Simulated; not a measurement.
# Mg4Pt2Si2, LDA: a self-consistent calculation at fixed positions

Program: an electronic-structure code (development build), plane waves with its own PAW datasets. The cell is strained, with displaced atoms. It was generated, and needn't be a real material.

## Input

Lengths are in Å, energies in eV and positions fractional. Keys for the starting density, mixing and convergence are left out.

```yaml
crystal:
  lattice:
    - [2.224303, 3.734524, 0.00321]
    - [-2.22545, 3.735186, -0.035778]
    - [0.078287, -0.037757, 8.606064]
  atoms:
    - { symbol: Mg, position: [0.283028, 0.393295, 0.573823] }
    - { symbol: Mg, position: [0.701278, 0.651965, 0.081071] }
    - { symbol: Mg, position: [0.308963, 0.349739, 0.929244] }
    - { symbol: Mg, position: [0.695831, 0.683287, 0.423143] }
    - { symbol: Pt, position: [0.311945, 0.379097, 0.245518] }
    - { symbol: Pt, position: [0.673895, 0.683207, 0.756448] }
    - { symbol: Si, position: [0.05124, 0.992409, 0.252669] }
    - { symbol: Si, position: [0.956296, 0.008036, 0.7514] }
kpoints:
  mp_grid: { grid: [5, 5, 2], shift: [0.5, 0.5, 0.5] }
magnetization:
  spin_polarized: false
scf:
  occupations: { method: fermi_dirac }
  lower_state_search: "off"
hamiltonian:
  pseudopotentials: { kind: paw }
  xc: lda
basis:
  ecutwfc: 420
```

## Result

- Free energy: -33318.0696 eV per cell, -4164.7587 eV per atom (its zero depends on the PAW datasets)
- Energy extrapolated to zero smearing: -33318.0439 eV per cell
- Valence electrons: 84
- k-points at the start of the run: 25
- Spin: not polarised

Electrons near each atom are the smooth valence density's integral over a sphere (radii in Å: Mg 1.40, Pt 1.40, Si 1.40). The spheres may overlap, only waves up to 11 Å⁻¹ are summed, and the values aren't ionic charges.

| Atom | Electrons |
|---|---|
| Mg 1 | 9.04 |
| Mg 2 | 9.09 |
| Mg 3 | 9.06 |
| Mg 4 | 9.05 |
| Pt 5 | 17.19 |
| Pt 6 | 17.16 |
| Si 7 | 3.43 |
| Si 8 | 3.45 |

Long-wave Fourier components of the smooth valence density, as the integral over the cell of the density times exp(-iG·r), in electrons:

| h k l | d, Å | Re | Im |
|---|---|---|---|
| 0 0 1 | 8.605 | 1.10 | -0.70 |
| 0 0 2 | 4.302 | -13.3 | 0.02 |
| 0 1 0 | 3.823 | -29.7 | 5.30 |
| 1 0 0 | 3.822 | -16.9 | -0.69 |
| 1 1 0 | 3.735 | -27.4 | 3.80 |
| 0 1 -1 | 3.519 | 8.45 | -4.82 |
| 1 0 1 | 3.507 | -11.4 | -0.20 |
| 1 0 -1 | 3.479 | 8.82 | 0.93 |
| 0 1 1 | 3.468 | -8.85 | 1.10 |
| 1 1 -1 | 3.437 | -9.37 | 0.69 |
| 1 1 1 | 3.415 | 8.74 | -2.70 |
| 0 1 -2 | 2.886 | 1.03 | -4.34 |
| 1 0 2 | 2.873 | 0.60 | -1.58 |
| 0 0 3 | 2.868 | -2.27 | -0.21 |

This state isn't known to be the ground state.
